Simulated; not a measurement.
# Ru2Cl2, HSE06: a self-consistent calculation at fixed positions

Program: an electronic-structure code (development build), plane waves with its own PAW datasets. The cell is a known structure type with other elements put in, at an estimated volume. It was generated, and needn't be a real material.

## Input

Lengths are in Å, energies in eV and positions fractional. Keys for the starting density, mixing and convergence are left out.

```yaml
crystal:
  lattice:
    - [1.898858, 3.288917, 0.0]
    - [-1.898858, 3.288917, 0.0]
    - [0.0, 0.0, 5.558493]
  atoms:
    - { symbol: Ru, position: [0.0, 0.0, 0.0], spin: 2.0 }
    - { symbol: Ru, position: [0.0, 0.0, 0.5], spin: -2.0 }
    - { symbol: Cl, position: [0.3333, 0.3334, 0.25], spin: 0.0 }
    - { symbol: Cl, position: [0.6666, 0.6667, 0.75], spin: 0.0 }
kpoints:
  mp_grid: { grid: [6, 6, 3], shift: [0, 0, 0] }
magnetization:
  spin_polarized: true
scf:
  occupations: { method: cold, width: 0.1832 }
hamiltonian:
  pseudopotentials: { kind: paw }
  xc: hse06
basis:
  ecutwfc: 420
```

## Result

- Free energy: -13918.7092 eV per cell, -3479.6773 eV per atom (its zero depends on the PAW datasets)
- Energy extrapolated to zero smearing: -13918.7092 eV per cell
- Valence electrons: 46
- k-points at the start of the run: 34
- Spin: collinear
- Total spin moment of the cell: about 0.0 μB

Electrons near each atom are the smooth valence density's integral over a sphere (radii in Å: Ru 1.40, Cl 1.28). The spheres may overlap, only waves up to 11 Å⁻¹ are summed, and the values aren't ionic charges. The spin moments are the program's own, from other spheres that don't overlap.

| Atom | Electrons | Spin moment, μB |
|---|---|---|
| Ru 1 | 14.93 | 2.10 |
| Ru 2 | 14.92 | -2.10 |
| Cl 3 | 6.38 | 0.00 |
| Cl 4 | 6.38 | 0.00 |

Long-wave Fourier components of the smooth valence density, as its integral over the cell times exp(-iG·r), in electrons:

| h k l | d, Å | Re | Im |
|---|---|---|---|
| 0 1 0 | 3.289 | 17.0 | 0.00 |
| 1 0 0 | 3.289 | 17.0 | 0.00 |
| 1 1 0 | 3.289 | 17.0 | 0.00 |
| 0 1 1 | 2.830 | -5.52 | 0.00 |
| 0 1 -1 | 2.830 | 5.39 | 0.00 |
| 1 0 1 | 2.830 | -5.43 | 0.00 |
| 1 0 -1 | 2.830 | 5.51 | 0.00 |
| 1 1 1 | 2.830 | 5.51 | 0.00 |
| 1 1 -1 | 2.830 | -5.43 | 0.00 |
| 0 0 2 | 2.779 | 11.9 | 0.00 |
| 0 1 2 | 2.123 | 14.7 | 0.00 |
| 0 1 -2 | 2.123 | 14.7 | 0.00 |
| 1 0 2 | 2.123 | 14.7 | 0.00 |
| 1 0 -2 | 2.123 | 14.7 | 0.00 |

This state isn't known to be the ground state.
